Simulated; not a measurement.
# La2Au2Te2, PBE: a self-consistent calculation at fixed positions

Program: an electronic-structure code (development build), plane waves with its own PAW datasets. The cell is a known structure type with other elements put in, at an estimated volume. It was generated, and needn't be a real material.

## Input

Lengths are in Å, energies in eV and positions fractional. Keys for the starting density, mixing and convergence are left out.

```yaml
crystal:
  lattice:
    - [4.711533, 0.0, 0.0]
    - [-2.355766, 4.080312, 0.0]
    - [0.0, 0.0, 8.616868]
  atoms:
    - { symbol: La, position: [0.0, 0.0, 0.0096] }
    - { symbol: La, position: [0.0, 0.0, 0.5096] }
    - { symbol: Au, position: [0.3333, 0.6667, 0.25] }
    - { symbol: Au, position: [0.6666, 0.3333, 0.75] }
    - { symbol: Te, position: [0.3333, 0.6667, 0.7773] }
    - { symbol: Te, position: [0.6666, 0.3333, 0.2773] }
kpoints:
  mp_grid: { grid: [5, 5, 2], shift: [0.0, 0.0, 0.5] }
magnetization:
  spin_polarized: false
scf:
  occupations: { method: fermi_dirac, width: 0.0253 }
  lower_state_search: "off"
hamiltonian:
  pseudopotentials: { kind: paw }
  xc: pbe
basis:
  ecutwfc: 420
```

## Result

- Free energy: -52763.6229 eV per cell, -8793.9372 eV per atom (its zero depends on the PAW datasets)
- Energy extrapolated to zero smearing: -52763.6221 eV per cell
- Valence electrons: 92
- k-points at the start of the run: 15
- Spin: not polarised

Electrons near each atom are the smooth valence density's integral over a sphere (radii in Å: La 1.40, Au 1.40, Te 1.40). The spheres may overlap, only waves up to 11 Å⁻¹ are summed, and the values aren't ionic charges.

| Atom | Electrons |
|---|---|
| La 1 | 8.16 |
| La 2 | 8.16 |
| Au 3 | 17.93 |
| Au 4 | 17.93 |
| Te 5 | 14.20 |
| Te 6 | 14.20 |

Long-wave Fourier components of the smooth valence density, as its integral over the cell times exp(-iG·r), in electrons:

| h k l | d, Å | Re | Im |
|---|---|---|---|
| 0 0 2 | 4.308 | -39.6 | 6.47 |
| 0 1 0 | 4.080 | -14.1 | 0.00 |
| 1 -1 0 | 4.080 | -14.2 | -0.01 |
| 1 0 0 | 4.080 | -14.2 | -0.01 |
| 0 1 1 | 3.688 | 4.98 | 3.29 |
| 0 1 -1 | 3.688 | -4.98 | 3.29 |
| 1 0 1 | 3.688 | -4.98 | -3.29 |
| 1 0 -1 | 3.688 | 4.98 | -3.28 |
| 1 -1 1 | 3.688 | 4.98 | 3.29 |
| 1 -1 -1 | 3.688 | -4.98 | 3.28 |
| 0 1 2 | 2.963 | 27.9 | -4.01 |
| 0 1 -2 | 2.963 | 27.9 | 4.01 |
| 1 0 2 | 2.963 | 27.9 | -4.01 |
| 1 0 -2 | 2.963 | 27.9 | 4.02 |

This state isn't known to be the ground state.
